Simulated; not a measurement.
# Ag4Ca2, BLYP: a self-consistent calculation at fixed positions

Program: an electronic-structure code (development build), plane waves with its own PAW datasets. The system is an isolated atom, molecule or cluster in a periodic box.

## Input

Lengths are in Å, energies in eV and positions fractional. Keys for the starting density, mixing and convergence are left out.

```yaml
crystal:
  lattice:
    - [13.658364, 0.0, 0.0]
    - [0.0, 13.658364, 0.0]
    - [0.0, 0.0, 13.658364]
  atoms:
    - { symbol: Ag, position: [0.5, 0.5, 0.5] }
    - { symbol: Ag, position: [0.613611469, 0.343571338, 0.567526897] }
    - { symbol: Ag, position: [0.332571012, 0.5, 0.617627861] }
    - { symbol: Ca, position: [0.355825994, 0.5, 0.371831987] }
    - { symbol: Ca, position: [0.667106997, 0.5, 0.417511615] }
    - { symbol: Ag, position: [0.613611469, 0.656428662, 0.567526897] }
kpoints:
  mp_grid: { grid: [1, 1, 1], shift: [0.0, 0.0, 0.0] }
magnetization:
  spin_polarized: false
scf:
  occupations: { method: fermi_dirac, width: 0.037 }
  lower_state_search: "off"
hamiltonian:
  pseudopotentials: { kind: paw }
  xc: blyp
basis:
  ecutwfc: 420
```

## Result

- Free energy: -34064.3690 eV per cell, -5677.3948 eV per atom (its zero depends on the PAW datasets)
- Energy extrapolated to zero smearing: -34064.3689 eV per cell
- Valence electrons: 96
- k-points at the start of the run: 1
- Spin: not polarised

Electrons near each atom are the smooth valence density's integral over a sphere (radii in Å: Ag 1.40, Ca 1.40). The spheres may overlap, only waves up to 11 Å⁻¹ are summed, and the values aren't ionic charges.

| Atom | Electrons |
|---|---|
| Ag 1 | 18.11 |
| Ag 2 | 17.92 |
| Ag 3 | 17.90 |
| Ca 4 | 8.34 |
| Ca 5 | 8.43 |
| Ag 6 | 17.92 |

Long-wave Fourier components of the smooth valence density, as its integral over the cell times exp(-iG·r), in electrons:

| h k l | d, Å | Re | Im |
|---|---|---|---|
| 0 0 1 | 13.658 | -81.3 | 16.7 |
| 0 1 0 | 13.658 | -76.8 | 0.00 |
| 1 0 0 | 13.658 | -66.8 | 8.97 |
| 0 1 1 | 9.658 | 64.3 | -9.83 |
| 0 1 -1 | 9.658 | 64.3 | 9.83 |
| 1 0 1 | 9.658 | 57.6 | -23.1 |
| 1 0 -1 | 9.658 | 58.5 | -0.82 |
| 1 1 0 | 9.658 | 52.9 | 1.91 |
| 1 -1 0 | 9.658 | 52.9 | 1.91 |
| 1 1 1 | 7.886 | -49.5 | 8.22 |
| 1 1 -1 | 7.886 | -41.9 | -3.92 |
| 1 -1 1 | 7.886 | -49.5 | 8.22 |
| 1 -1 -1 | 7.886 | -41.9 | -3.92 |
| 0 0 2 | 6.829 | 46.5 | -28.1 |

This state isn't known to be the ground state.
